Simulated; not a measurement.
# Ge2NdNi2, PBE: a self-consistent calculation at fixed positions

Program: an electronic-structure code (development build), plane waves with its own PAW datasets. The cell is a known structure type with other elements put in, then strained and with its atoms displaced. It was generated, and needn't be a real material.

## Input

Lengths are in Å, energies in eV and positions fractional. Keys for the starting density, mixing and convergence are left out.

```yaml
crystal:
  lattice:
    - [-0.075504, 4.189685, -0.048758]
    - [4.253093, -0.075504, -0.020816]
    - [2.112674, 2.113023, -4.670966]
  atoms:
    - { symbol: Ge, position: [0.397595, 0.414121, 0.22422] }
    - { symbol: Ge, position: [0.660008, 0.600196, 0.732291] }
    - { symbol: Nd, position: [0.964627, 0.926723, 0.030577] }
    - { symbol: Ni, position: [0.764423, 0.259875, 0.502055] }
    - { symbol: Ni, position: [0.237131, 0.711539, 0.525619] }
kpoints:
  mp_grid: { grid: [5, 5, 4], shift: [0.5, 0.5, 0.5] }
magnetization:
  spin_polarized: false
scf:
  occupations: { method: fermi_dirac }
  lower_state_search: "off"
hamiltonian:
  pseudopotentials: { kind: paw }
  xc: pbe
basis:
  ecutwfc: 420
```

## Result

- Free energy: -27601.1302 eV per cell, -5520.2260 eV per atom (its zero depends on the PAW datasets)
- Energy extrapolated to zero smearing: -27600.8321 eV per cell
- Valence electrons: 78
- k-points at the start of the run: 50
- Spin: not polarised

Electrons near each atom are the smooth valence density's integral over a sphere (radii in Å: Ge 1.40, Nd 1.40, Ni 1.38). The spheres may overlap, only waves up to 11 Å⁻¹ are summed, and the values aren't ionic charges.

| Atom | Electrons |
|---|---|
| Ge 1 | 13.34 |
| Ge 2 | 13.55 |
| Nd 3 | 11.61 |
| Ni 4 | 17.85 |
| Ni 5 | 17.88 |

Long-wave Fourier components of the smooth valence density, as its integral over the cell times exp(-iG·r), in electrons:

| h k l | d, Å | Re | Im |
|---|---|---|---|
| 0 0 1 | 4.635 | -21.3 | 0.94 |
| 0 1 1 | 3.880 | -1.92 | 1.17 |
| 1 0 1 | 3.850 | -8.30 | 1.05 |
| 0 1 0 | 3.848 | -15.2 | 4.24 |
| 1 0 0 | 3.782 | -3.77 | 4.53 |
| 1 -1 0 | 3.038 | -2.07 | -1.57 |
| 1 1 1 | 2.931 | -2.27 | 1.35 |
| 1 -1 1 | 2.552 | 33.6 | -6.59 |
| 1 -1 -1 | 2.530 | 26.3 | 0.60 |
| 1 0 2 | 2.515 | 14.5 | 0.48 |
| 0 1 2 | 2.512 | 18.5 | 3.55 |
| 1 1 2 | 2.505 | 27.3 | -0.80 |
| 0 1 -1 | 2.487 | 18.3 | 2.32 |
| 1 0 -1 | 2.458 | 12.1 | -2.19 |

This state isn't known to be the ground state.
